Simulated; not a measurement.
# Li4Si2Ba, PBE: a self-consistent calculation at fixed positions

Program: an electronic-structure code (development build), plane waves with its own PAW datasets. The cell is a crystal's, with a point defect. It was generated, and needn't be a real material.

## Input

Lengths are in Å, energies in eV and positions fractional. Keys for the starting density, mixing and convergence are left out.

```yaml
crystal:
  lattice:
    - [4.747388, 0.032897, 0.043541]
    - [0.046847, 6.85096, -0.028811]
    - [0.057411, -0.026677, 6.321068]
  atoms:
    - { symbol: Li, position: [0.994795, 0.264626, 0.582198] }
    - { symbol: Li, position: [0.949871, 0.770409, 0.617873] }
    - { symbol: Li, position: [0.484695, 0.298319, 0.339305] }
    - { symbol: Li, position: [0.481223, 0.758851, 0.434913] }
    - { symbol: Si, position: [0.943279, 0.523574, 0.27009] }
    - { symbol: Si, position: [0.504195, 0.95829, 0.672357] }
    - { symbol: Ba, position: [0.535053, 0.517456, 0.886925] }
kpoints:
  mp_grid: { grid: [4, 3, 3], shift: [0.5, 0.0, 0.5] }
magnetization:
  spin_polarized: false
scf:
  occupations: { method: fermi_dirac }
  lower_state_search: "off"
hamiltonian:
  pseudopotentials: { kind: paw }
  xc: pbe
basis:
  ecutwfc: 420
```

## Result

- Free energy: -8038.0096 eV per cell, -1148.2871 eV per atom (its zero depends on the PAW datasets)
- Energy extrapolated to zero smearing: -8037.9244 eV per cell
- Valence electrons: 30
- k-points at the start of the run: 18
- Spin: not polarised

Electrons near each atom are the smooth valence density's integral over a sphere (radii in Å: Li 1.40, Si 1.40, Ba 1.40). The spheres may overlap, only waves up to 11 Å⁻¹ are summed, and the values aren't ionic charges.

| Atom | Electrons |
|---|---|
| Li 1 | 2.49 |
| Li 2 | 2.71 |
| Li 3 | 2.50 |
| Li 4 | 2.97 |
| Si 5 | 2.98 |
| Si 6 | 3.03 |
| Ba 7 | 7.38 |

Long-wave Fourier components of the smooth valence density, as its integral over the cell times exp(-iG·r), in electrons:

| h k l | d, Å | Re | Im |
|---|---|---|---|
| 0 1 0 | 6.850 | -8.29 | 2.38 |
| 0 0 1 | 6.320 | -4.07 | 4.27 |
| 1 0 0 | 4.747 | -6.15 | 2.66 |
| 0 1 -1 | 4.665 | -3.05 | -1.85 |
| 0 1 1 | 4.625 | -7.04 | 0.79 |
| 1 1 0 | 3.927 | 1.10 | -2.62 |
| 1 -1 0 | 3.876 | 2.65 | -0.56 |
| 1 0 1 | 3.829 | -3.88 | -1.29 |
| 1 0 -1 | 3.762 | -2.24 | 2.13 |
| 0 2 0 | 3.425 | -0.43 | 1.61 |
| 1 1 1 | 3.351 | 5.22 | 2.23 |
| 1 -1 1 | 3.334 | 2.15 | 0.98 |
| 1 1 -1 | 3.320 | 2.51 | -1.66 |
| 1 -1 -1 | 3.276 | 4.52 | -4.14 |

This state isn't known to be the ground state.
